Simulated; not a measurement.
# N3Sn3Ni3, a composed functional: a self-consistent calculation at fixed positions

Program: an electronic-structure code (development build), plane waves with its own PAW datasets. The cell is a known structure type with other elements put in, at an estimated volume. It was generated, and needn't be a real material.

## Input

Lengths are in Å, energies in eV and positions fractional. Keys for the starting density, mixing and convergence are left out.

```yaml
crystal:
  lattice:
    - [3.370807, 5.838406, 0.0]
    - [-3.370807, 5.838406, 0.0]
    - [0.0, 0.0, 3.280805]
  atoms:
    - { symbol: "N", position: [0.40152, 0.59848, 0.0] }
    - { symbol: "N", position: [0.59848, 0.0, 0.0] }
    - { symbol: "N", position: [0.0, 0.40152, 0.0] }
    - { symbol: Sn, position: [0.73417, 0.26583, 0.5] }
    - { symbol: Sn, position: [0.26583, 0.0, 0.5] }
    - { symbol: Sn, position: [0.0, 0.73417, 0.5] }
    - { symbol: Ni, position: [0.3333, 0.3334, 0.5] }
    - { symbol: Ni, position: [0.6667, 0.6666, 0.5] }
    - { symbol: Ni, position: [0.0, 0.0, 0.0] }
kpoints:
  mp_grid: { grid: [3, 3, 6], shift: [0.0, 0.0, 0.5] }
magnetization:
  spin_polarized: false
scf:
  occupations: { method: fermi_dirac }
  lower_state_search: "off"
hamiltonian:
  pseudopotentials: { kind: paw }
  xc: { exchange: r2scan, correlation: pbesol }
basis:
  ecutwfc: 500
```

## Result

- Free energy: -36837.9249 eV per cell, -4093.1028 eV per atom (its zero depends on the PAW datasets)
- Energy extrapolated to zero smearing: -36837.8165 eV per cell
- Valence electrons: 111
- k-points at the start of the run: 12
- Spin: not polarised

Electrons near each atom are the smooth valence density's integral over a sphere (radii in Å: N 1.02, Sn 1.40, Ni 1.38). The spheres may overlap, only waves up to 11 Å⁻¹ are summed, and the values aren't ionic charges.

| Atom | Electrons |
|---|---|
| N 1 | 4.39 |
| N 2 | 4.39 |
| N 3 | 4.39 |
| Sn 4 | 12.33 |
| Sn 5 | 12.33 |
| Sn 6 | 12.33 |
| Ni 7 | 17.36 |
| Ni 8 | 17.36 |
| Ni 9 | 18.23 |

Long-wave Fourier components of the smooth valence density, as its integral over the cell times exp(-iG·r), in electrons:

| h k l | d, Å | Re | Im |
|---|---|---|---|
| 0 1 0 | 5.838 | 6.57 | 0.00 |
| 1 1 0 | 5.838 | 6.59 | 0.00 |
| 1 0 0 | 5.838 | 6.59 | 0.00 |
| 1 2 0 | 3.371 | 27.8 | -11.7 |
| 1 -1 0 | 3.371 | 27.8 | -11.7 |
| 2 1 0 | 3.371 | 27.8 | 11.7 |
| 0 0 1 | 3.281 | -29.5 | 0.00 |
| 0 2 0 | 2.919 | -2.05 | 0.00 |
| 2 2 0 | 2.919 | -2.08 | 0.00 |
| 2 0 0 | 2.919 | -2.08 | 0.00 |
| 0 1 1 | 2.860 | 18.4 | 0.00 |
| 0 1 -1 | 2.860 | 18.4 | 0.00 |
| 1 1 1 | 2.860 | 18.4 | 0.00 |
| 1 1 -1 | 2.860 | 18.4 | 0.00 |

This state isn't known to be the ground state.
